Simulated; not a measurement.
# Zr2Mo4, a composed functional: a self-consistent calculation at fixed positions

Program: an electronic-structure code (development build), plane waves with its own PAW datasets. The cell matches entry 1523586 of the Crystallography Open Database, at 1.026 times its volume per atom.

## Input

Lengths are in Å, energies in eV and positions fractional. Keys for the starting density, mixing and convergence are left out.

```yaml
crystal:
  lattice:
    - [0.0, 3.82295924, 3.82295924]
    - [3.82295924, 0.0, 3.82295924]
    - [3.82295924, 3.82295924, 0.0]
  atoms:
    - { symbol: Zr, position: [0.0, 0.0, 0.0] }
    - { symbol: Zr, position: [0.25, 0.25, 0.25] }
    - { symbol: Mo, position: [0.625, 0.625, 0.625] }
    - { symbol: Mo, position: [0.125, 0.625, 0.625] }
    - { symbol: Mo, position: [0.625, 0.625, 0.125] }
    - { symbol: Mo, position: [0.625, 0.125, 0.625] }
kpoints:
  mp_grid: { grid: [4, 4, 4], shift: [0.0, 0.0, 0.0] }
magnetization:
  spin_polarized: false
scf:
  occupations: { method: fermi_dirac, width: 0.0981 }
  lower_state_search: "off"
hamiltonian:
  pseudopotentials: { kind: paw }
  xc:
    exchange: { pbe: { weight: 1.0, kappa: 1.183, mu: 0.1375 } }
    correlation: pbe
basis:
  ecutwfc: 420
```

## Result

- Free energy: -27872.0908 eV per cell, -4645.3485 eV per atom (its zero depends on the PAW datasets)
- Energy extrapolated to zero smearing: -27872.0542 eV per cell
- Valence electrons: 80
- k-points at the start of the run: 8
- Spin: not polarised

Electrons near each atom are the smooth valence density's integral over a sphere (radii in Å: Zr 1.40, Mo 1.40). The spheres may overlap, only waves up to 11 Å⁻¹ are summed, and the values aren't ionic charges.

| Atom | Electrons |
|---|---|
| Zr 1 | 9.94 |
| Zr 2 | 9.94 |
| Mo 3 | 12.79 |
| Mo 4 | 12.79 |
| Mo 5 | 12.79 |
| Mo 6 | 12.79 |

Long-wave Fourier components of the smooth valence density, as its integral over the cell times exp(-iG·r), in electrons:

| h k l | d, Å | Re | Im |
|---|---|---|---|
| 0 0 1 | 4.414 | -6.39 | 6.39 |
| 0 1 0 | 4.414 | -6.39 | 6.39 |
| 1 0 0 | 4.414 | -6.39 | 6.39 |
| 1 1 1 | 4.414 | -6.39 | -6.39 |
| 1 2 1 | 2.703 | 10.3 | 0.00 |
| 2 1 1 | 2.703 | 10.3 | 0.00 |
| 0 1 -1 | 2.703 | 10.3 | 0.00 |
| 1 0 -1 | 2.703 | 10.3 | 0.00 |
| 1 1 2 | 2.703 | 10.3 | 0.00 |
| 1 -1 0 | 2.703 | 10.3 | 0.00 |
| 0 1 2 | 2.305 | 11.8 | 11.8 |
| 0 2 1 | 2.305 | 11.8 | 11.8 |
| 1 0 2 | 2.305 | 11.8 | 11.8 |
| 1 1 -1 | 2.305 | 11.8 | -11.8 |

This state isn't known to be the ground state.
